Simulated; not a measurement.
# O8Zn2Ag4Ge2, PBE: a self-consistent calculation at fixed positions

Program: an electronic-structure code (development build), plane waves with its own PAW datasets. The cell matches entry 1509810 of the Crystallography Open Database, at 1.025 times its volume per atom.

## Input

Lengths are in Å, energies in eV and positions fractional. Keys for the starting density, mixing and convergence are left out.

```yaml
crystal:
  lattice:
    - [7.185141, 0.0, 0.0]
    - [0.0, 5.656028, 0.0]
    - [0.023808, 0.0, 5.545761]
  atoms:
    - { symbol: O, position: [0.265, 0.773, 0.337] }
    - { symbol: O, position: [0.765, 0.227, 0.837] }
    - { symbol: Zn, position: [0.014, 0.189, 0.004] }
    - { symbol: Zn, position: [0.514, 0.811, 0.504] }
    - { symbol: O, position: [0.737, 0.647, 0.427] }
    - { symbol: O, position: [0.237, 0.353, 0.927] }
    - { symbol: O, position: [0.537, 0.109, 0.391] }
    - { symbol: O, position: [0.037, 0.891, 0.891] }
    - { symbol: Ag, position: [0.75, 0.698, 0.0] }
    - { symbol: Ag, position: [0.25, 0.302, 0.5] }
    - { symbol: Ge, position: [0.261, 0.684, 0.001] }
    - { symbol: Ge, position: [0.761, 0.316, 0.501] }
    - { symbol: O, position: [0.927, 0.167, 0.334] }
    - { symbol: O, position: [0.427, 0.833, 0.834] }
    - { symbol: Ag, position: [0.501, 0.199, 0.012] }
    - { symbol: Ag, position: [0.001, 0.801, 0.512] }
kpoints:
  mp_grid: { grid: [3, 3, 3], shift: [0.0, 0.5, 0.5] }
magnetization:
  spin_polarized: false
scf:
  occupations: { method: fermi_dirac }
  lower_state_search: "off"
hamiltonian:
  pseudopotentials: { kind: paw }
  xc: pbe
basis:
  ecutwfc: 420
```

## Result

- Free energy: -50122.0298 eV per cell, -3132.6269 eV per atom (its zero depends on the PAW datasets)
- Energy extrapolated to zero smearing: -50122.0068 eV per cell
- Valence electrons: 176
- k-points at the start of the run: 10
- Spin: not polarised

Electrons near each atom are the smooth valence density's integral over a sphere (radii in Å: O 0.95, Zn 1.40, Ag 1.40, Ge 1.40). The spheres may overlap, only waves up to 11 Å⁻¹ are summed, and the values aren't ionic charges.

| Atom | Electrons |
|---|---|
| O 1 | 5.60 |
| O 2 | 5.60 |
| Zn 3 | 12.18 |
| Zn 4 | 12.18 |
| O 5 | 5.65 |
| O 6 | 5.65 |
| O 7 | 5.64 |
| O 8 | 5.64 |
| Ag 9 | 17.82 |
| Ag 10 | 17.82 |
| Ge 11 | 13.76 |
| Ge 12 | 13.76 |
| O 13 | 5.73 |
| O 14 | 5.73 |
| Ag 15 | 18.16 |
| Ag 16 | 18.16 |

Long-wave Fourier components of the smooth valence density, as its integral over the cell times exp(-iG·r), in electrons:

| h k l | d, Å | Re | Im |
|---|---|---|---|
| 0 1 0 | 5.656 | 7.12 | 0.00 |
| 1 1 0 | 4.444 | -2.56 | 6.47 |
| 1 -1 0 | 4.444 | 2.56 | -6.47 |
| 1 0 1 | 4.399 | -7.26 | 0.25 |
| 1 0 -1 | 4.381 | -9.38 | -2.57 |
| 0 1 1 | 3.960 | -1.99 | -0.89 |
| 0 1 -1 | 3.960 | 1.99 | -0.89 |
| 2 0 0 | 3.592 | -7.07 | 2.96 |
| 1 1 1 | 3.473 | 0.96 | 3.48 |
| 1 -1 1 | 3.473 | 0.96 | 3.48 |
| 1 1 -1 | 3.464 | 2.45 | 0.94 |
| 1 -1 -1 | 3.464 | 2.45 | 0.94 |
| 2 1 0 | 3.033 | 43.1 | -0.67 |
| 2 -1 0 | 3.033 | 43.1 | -0.67 |

This state isn't known to be the ground state.
